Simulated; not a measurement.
# BeK2Cl6, PBE: a self-consistent calculation at fixed positions

Program: an electronic-structure code (development build), plane waves with its own PAW datasets. The cell is a known structure type with other elements put in, at an estimated volume. It was generated, and needn't be a real material.

## Input

Lengths are in Å, energies in eV and positions fractional. Keys for the starting density, mixing and convergence are left out.

```yaml
crystal:
  lattice:
    - [0.0, 4.94629, 4.94629]
    - [4.94629, 0.0, 4.94629]
    - [4.94629, 4.94629, 0.0]
  atoms:
    - { symbol: Be, position: [0.0, 0.0, 0.0] }
    - { symbol: K, position: [0.25, 0.25, 0.25] }
    - { symbol: K, position: [0.75, 0.75, 0.75] }
    - { symbol: Cl, position: [0.76, 0.24, 0.24] }
    - { symbol: Cl, position: [0.24, 0.76, 0.24] }
    - { symbol: Cl, position: [0.24, 0.76, 0.76] }
    - { symbol: Cl, position: [0.76, 0.24, 0.76] }
    - { symbol: Cl, position: [0.24, 0.24, 0.76] }
    - { symbol: Cl, position: [0.76, 0.76, 0.24] }
kpoints:
  mp_grid: { grid: [3, 3, 3], shift: [0.0, 0.0, 0.0] }
magnetization:
  spin_polarized: false
scf:
  occupations: { method: fermi_dirac, width: 0.1227 }
  lower_state_search: "off"
hamiltonian:
  pseudopotentials: { kind: paw }
  xc: pbe
basis:
  ecutwfc: 420
```

## Result

- Free energy: -9655.1719 eV per cell, -1072.7969 eV per atom (its zero depends on the PAW datasets)
- Energy extrapolated to zero smearing: -9654.9151 eV per cell
- Valence electrons: 62
- k-points at the start of the run: 4
- Spin: not polarised

Electrons near each atom are the smooth valence density's integral over a sphere (radii in Å: Be 1.31, K 1.40, Cl 1.28). The spheres may overlap, only waves up to 11 Å⁻¹ are summed, and the values aren't ionic charges.

| Atom | Electrons |
|---|---|
| Be 1 | 1.50 |
| K 2 | 7.79 |
| K 3 | 7.79 |
| Cl 4 | 6.09 |
| Cl 5 | 6.09 |
| Cl 6 | 6.09 |
| Cl 7 | 6.09 |
| Cl 8 | 6.09 |
| Cl 9 | 6.09 |

Long-wave Fourier components of the smooth valence density, as its integral over the cell times exp(-iG·r), in electrons:

| h k l | d, Å | Re | Im |
|---|---|---|---|
| 0 0 1 | 5.712 | 3.42 | 0.00 |
| 0 1 0 | 5.712 | 3.42 | 0.00 |
| 1 0 0 | 5.712 | 3.42 | 0.00 |
| 1 1 1 | 5.712 | 3.42 | 0.00 |
| 0 1 1 | 4.946 | -1.66 | 0.00 |
| 1 0 1 | 4.946 | -1.66 | 0.00 |
| 1 1 0 | 4.946 | -1.66 | 0.00 |
| 0 1 -1 | 3.498 | 3.65 | 0.00 |
| 1 0 -1 | 3.498 | 3.65 | 0.00 |
| 1 1 2 | 3.498 | 3.65 | 0.00 |
| 1 2 1 | 3.498 | 3.65 | 0.00 |
| 1 -1 0 | 3.498 | 3.65 | 0.00 |
| 2 1 1 | 3.498 | 3.65 | 0.00 |
| 1 1 -1 | 2.983 | -0.07 | 0.00 |

This state isn't known to be the ground state.
